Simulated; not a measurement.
# SnTl2As2S6, a composed functional: a self-consistent calculation at fixed positions

Program: an electronic-structure code (development build), plane waves with its own PAW datasets. The cell is a slab in vacuum. It was generated, and needn't be a real material.

## Input

Lengths are in Å, energies in eV and positions fractional. Keys for the starting density, mixing and convergence are left out.

```yaml
crystal:
  lattice:
    - [7.004506, 0.0, 0.0]
    - [0.049022, -6.754873, 0.0]
    - [0.0, 0.0, 17.012792]
  atoms:
    - { symbol: Sn, position: [0.970276, 0.763398, 0.172782] }
    - { symbol: Tl, position: [0.377476, 0.279117, 0.294144] }
    - { symbol: Tl, position: [0.62473, 0.264667, 0.054292] }
    - { symbol: As, position: [0.930981, 0.249786, 0.288442] }
    - { symbol: As, position: [0.086684, 0.263476, 0.055437] }
    - { symbol: S, position: [0.751913, 0.985625, 0.241748] }
    - { symbol: S, position: [0.788462, 0.790988, 0.055038] }
    - { symbol: S, position: [0.780268, 0.482389, 0.205236] }
    - { symbol: S, position: [0.231153, 0.504812, 0.101982] }
    - { symbol: S, position: [0.197157, 0.74233, 0.284179] }
    - { symbol: S, position: [0.224343, 0.06627, 0.125834] }
kpoints:
  mp_grid: { grid: [3, 3, 1], shift: [0.5, 0.5, 0.0] }
magnetization:
  spin_polarized: false
scf:
  occupations: { method: cold, width: 0.0143 }
  lower_state_search: "off"
hamiltonian:
  pseudopotentials: { kind: paw }
  xc:
    exchange: { pbe: { weight: 1.0, kappa: 0.592, mu: 0.1887 } }
    correlation: pbe
basis:
  ecutwfc: 420
```

## Result

- Free energy: -43802.1923 eV per cell, -3982.0175 eV per atom (its zero depends on the PAW datasets)
- Energy extrapolated to zero smearing: -43802.1923 eV per cell
- Valence electrons: 106
- k-points at the start of the run: 5
- Spin: not polarised

Electrons near each atom are the smooth valence density's integral over a sphere (radii in Å: Sn 1.40, Tl 1.40, As 1.40, S 1.32). The spheres may overlap, only waves up to 11 Å⁻¹ are summed, and the values aren't ionic charges.

| Atom | Electrons |
|---|---|
| Sn 1 | 12.39 |
| Tl 2 | 11.10 |
| Tl 3 | 11.11 |
| As 4 | 13.79 |
| As 5 | 14.42 |
| S 6 | 5.25 |
| S 7 | 5.15 |
| S 8 | 5.28 |
| S 9 | 5.37 |
| S 10 | 5.10 |
| S 11 | 5.42 |

Long-wave Fourier components of the smooth valence density, as its integral over the cell times exp(-iG·r), in electrons:

| h k l | d, Å | Re | Im |
|---|---|---|---|
| 0 0 1 | 17.013 | 40.2 | -74.8 |
| 0 0 2 | 8.506 | -19.1 | -29.6 |
| 1 0 0 | 7.004 | 25.6 | 1.18 |
| 0 1 0 | 6.755 | -2.49 | -28.5 |
| 1 0 1 | 6.477 | 10.8 | -17.6 |
| 1 0 -1 | 6.477 | 9.83 | 22.3 |
| 0 1 1 | 6.278 | -17.3 | -7.90 |
| 0 1 -1 | 6.278 | 14.0 | -10.0 |
| 0 0 3 | 5.671 | 13.1 | -2.34 |
| 1 0 2 | 5.407 | -6.68 | -13.3 |
| 1 0 -2 | 5.407 | -10.7 | 10.4 |
| 0 1 2 | 5.290 | 3.22 | -3.87 |
| 0 1 -2 | 5.290 | -6.15 | -5.62 |
| 1 1 0 | 4.880 | -3.03 | 7.95 |

This state isn't known to be the ground state.
